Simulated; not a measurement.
# Ba2CoO6W, PBE: a self-consistent calculation at fixed positions

Program: an electronic-structure code (development build), plane waves with its own PAW datasets. The cell is disordered. It was generated, and needn't be a real material.

## Input

Lengths are in Å, energies in eV and positions fractional. Keys for the starting density, mixing and convergence are left out.

```yaml
crystal:
  lattice:
    - [4.304222, 0.371683, 0.28631]
    - [-0.29726, 6.336252, -0.838201]
    - [0.914449, -0.151774, 5.171661]
  atoms:
    - { symbol: Ba, position: [0.52896, 0.113088, 0.293117] }
    - { symbol: Ba, position: [0.41253, 0.648494, 0.544101] }
    - { symbol: Co, position: [0.230511, 0.07331, 0.845661] }
    - { symbol: O, position: [0.24066, 0.793763, 0.131562] }
    - { symbol: O, position: [0.812899, 0.844918, 0.767743] }
    - { symbol: O, position: [0.49525, 0.584854, 0.991132] }
    - { symbol: O, position: [0.595795, 0.260265, 0.861086] }
    - { symbol: O, position: [0.920252, 0.844122, 0.383346] }
    - { symbol: O, position: [0.778409, 0.744358, 0.056832] }
    - { symbol: W, position: [0.037457, 0.440683, 0.137174] }
kpoints:
  mp_grid: { grid: [4, 3, 4], shift: [0.5, 0.0, 0.0] }
magnetization:
  spin_polarized: false
scf:
  occupations: { method: fermi_dirac }
  lower_state_search: "off"
hamiltonian:
  pseudopotentials: { kind: paw }
  xc: pbe
basis:
  ecutwfc: 420
```

## Result

- Free energy: -30795.1878 eV per cell, -3079.5188 eV per atom (its zero depends on the PAW datasets)
- Energy extrapolated to zero smearing: -30795.0406 eV per cell
- Valence electrons: 87
- k-points at the start of the run: 24
- Spin: not polarised

Electrons near each atom are the smooth valence density's integral over a sphere (radii in Å: Ba 1.40, Co 1.39, O 0.95, W 1.40). The spheres may overlap, only waves up to 11 Å⁻¹ are summed, and the values aren't ionic charges.

| Atom | Electrons |
|---|---|
| Ba 1 | 7.54 |
| Ba 2 | 7.55 |
| Co 3 | 16.46 |
| O 4 | 5.57 |
| O 5 | 5.45 |
| O 6 | 5.56 |
| O 7 | 5.47 |
| O 8 | 5.53 |
| O 9 | 5.51 |
| W 10 | 12.14 |

Long-wave Fourier components of the smooth valence density, as its integral over the cell times exp(-iG·r), in electrons:

| h k l | d, Å | Re | Im |
|---|---|---|---|
| 0 1 0 | 6.293 | 6.77 | 7.19 |
| 0 0 1 | 5.025 | 21.5 | 0.20 |
| 0 1 -1 | 4.319 | -7.75 | -16.9 |
| 1 0 0 | 4.197 | -0.54 | -8.48 |
| 1 0 1 | 3.695 | 6.44 | -12.0 |
| 0 1 1 | 3.625 | 4.18 | 7.51 |
| 1 1 0 | 3.614 | -6.89 | -2.16 |
| 1 -1 0 | 3.381 | 7.63 | -9.49 |
| 1 -1 1 | 3.284 | 10.1 | 9.20 |
| 0 2 0 | 3.147 | -1.14 | -5.24 |
| 1 1 1 | 3.097 | 2.42 | -6.35 |
| 0 2 -1 | 2.910 | -7.31 | -5.25 |
| 1 0 -1 | 2.892 | -3.31 | 0.49 |
| 1 1 -1 | 2.794 | -12.7 | -11.7 |

This state isn't known to be the ground state.
